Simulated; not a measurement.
# SrAs2Cu4, PBE: a self-consistent calculation at fixed positions

Program: an electronic-structure code (development build), plane waves with its own PAW datasets. The cell is strained, with displaced atoms. It was generated, and needn't be a real material.

## Input

Lengths are in Å, energies in eV and positions fractional. Keys for the starting density, mixing and convergence are left out.

```yaml
crystal:
  lattice:
    - [2.072618, 3.585051, -0.036296]
    - [-2.058913, 3.577139, -0.031894]
    - [-0.012757, -2.460622, 7.72771]
  atoms:
    - { symbol: Sr, position: [0.983062, 0.024921, 0.008567] }
    - { symbol: As, position: [0.256694, 0.25058, 0.768252] }
    - { symbol: As, position: [0.714428, 0.793136, 0.256049] }
    - { symbol: Cu, position: [0.139438, 0.101816, 0.433808] }
    - { symbol: Cu, position: [0.866653, 0.862518, 0.581356] }
    - { symbol: Cu, position: [0.454635, 0.433998, 0.313458] }
    - { symbol: Cu, position: [0.538215, 0.588397, 0.681079] }
kpoints:
  mp_grid: { grid: [5, 5, 3], shift: [0.0, 0.5, 0.5] }
magnetization:
  spin_polarized: false
scf:
  occupations: { method: fermi_dirac }
  lower_state_search: "off"
hamiltonian:
  pseudopotentials: { kind: paw }
  xc: pbe
basis:
  ecutwfc: 420
```

## Result

- Free energy: -39759.2259 eV per cell, -5679.8894 eV per atom (its zero depends on the PAW datasets)
- Energy extrapolated to zero smearing: -39759.2063 eV per cell
- Valence electrons: 116
- k-points at the start of the run: 38
- Spin: not polarised

Electrons near each atom are the smooth valence density's integral over a sphere (radii in Å: Sr 1.40, As 1.40, Cu 1.40). The spheres may overlap, only waves up to 11 Å⁻¹ are summed, and the values aren't ionic charges.

| Atom | Electrons |
|---|---|
| Sr 1 | 8.17 |
| As 2 | 14.32 |
| As 3 | 14.38 |
| Cu 4 | 18.66 |
| Cu 5 | 18.69 |
| Cu 6 | 18.85 |
| Cu 7 | 18.75 |

Long-wave Fourier components of the smooth valence density, as its integral over the cell times exp(-iG·r), in electrons:

| h k l | d, Å | Re | Im |
|---|---|---|---|
| 0 0 1 | 7.704 | -37.4 | 0.75 |
| 0 0 2 | 3.852 | -19.4 | 0.30 |
| 1 1 -1 | 3.549 | -9.07 | 3.95 |
| 1 0 0 | 3.536 | -7.12 | -0.74 |
| 0 1 0 | 3.527 | 3.52 | 3.21 |
| 1 0 -1 | 3.435 | -4.48 | -2.88 |
| 0 1 -1 | 3.421 | -2.65 | -3.07 |
| 1 1 0 | 3.402 | 4.92 | -0.44 |
| 1 1 -2 | 3.070 | 1.51 | -2.11 |
| 1 0 1 | 3.031 | 2.14 | 2.51 |
| 0 1 1 | 3.028 | -5.76 | -6.99 |
| 1 0 -2 | 2.848 | 12.3 | 0.55 |
| 0 1 -2 | 2.837 | 4.30 | -1.65 |
| 1 1 1 | 2.805 | 0.97 | -1.15 |

This state isn't known to be the ground state.
